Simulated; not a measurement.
# KSb2La, a composed functional: a self-consistent calculation at fixed positions

Program: an electronic-structure code (development build), plane waves with its own PAW datasets. The cell is a known structure type with other elements put in, at an estimated volume. It was generated, and needn't be a real material.

## Input

Lengths are in Å, energies in eV and positions fractional. Keys for the starting density, mixing and convergence are left out.

```yaml
crystal:
  lattice:
    - [2.286684, 3.960649, 0.0]
    - [-2.286684, 3.960649, 0.0]
    - [-2.286684, 1.320213, 7.974947]
  atoms:
    - { symbol: K, position: [0.5, 0.0, 0.5] }
    - { symbol: Sb, position: [0.26018, 0.47964, 0.78054] }
    - { symbol: Sb, position: [0.73982, 0.52036, 0.21946] }
    - { symbol: La, position: [0.0, 0.0, 0.0] }
kpoints:
  mp_grid: { grid: [5, 5, 3], shift: [0.0, 0.5, 0.5] }
magnetization:
  spin_polarized: false
scf:
  occupations: { method: fermi_dirac }
  lower_state_search: "off"
hamiltonian:
  pseudopotentials: { kind: paw }
  xc: { exchange: rpw86, correlation: lyp }
basis:
  ecutwfc: 420
```

## Result

- Free energy: -20922.7188 eV per cell, -5230.6797 eV per atom (its zero depends on the PAW datasets)
- Energy extrapolated to zero smearing: -20922.6356 eV per cell
- Valence electrons: 50
- k-points at the start of the run: 24
- Spin: not polarised

Electrons near each atom are the smooth valence density's integral over a sphere (radii in Å: K 1.40, Sb 1.40, La 1.40). The spheres may overlap, only waves up to 11 Å⁻¹ are summed, and the values aren't ionic charges.

| Atom | Electrons |
|---|---|
| K 1 | 7.86 |
| Sb 2 | 13.21 |
| Sb 3 | 13.21 |
| La 4 | 8.25 |

Long-wave Fourier components of the smooth valence density, as its integral over the cell times exp(-iG·r), in electrons:

| h k l | d, Å | Re | Im |
|---|---|---|---|
| 0 0 1 | 7.975 | 6.46 | 0.00 |
| 0 0 2 | 3.987 | -8.14 | 0.00 |
| 0 1 1 | 3.908 | -1.78 | 0.00 |
| 1 0 0 | 3.908 | -1.79 | 0.00 |
| 1 1 0 | 3.908 | -1.79 | 0.00 |
| 1 0 -1 | 3.760 | -9.39 | 0.00 |
| 1 1 1 | 3.760 | -9.39 | 0.00 |
| 0 1 0 | 3.760 | -9.40 | 0.00 |
| 0 1 2 | 3.302 | 28.7 | 0.00 |
| 1 0 1 | 3.302 | 28.7 | 0.00 |
| 1 1 -1 | 3.302 | 28.7 | 0.00 |
| 0 1 -1 | 3.051 | -6.73 | 0.00 |
| 1 0 -2 | 3.051 | -6.73 | 0.00 |
| 1 1 2 | 3.051 | -6.73 | 0.00 |

This state isn't known to be the ground state.
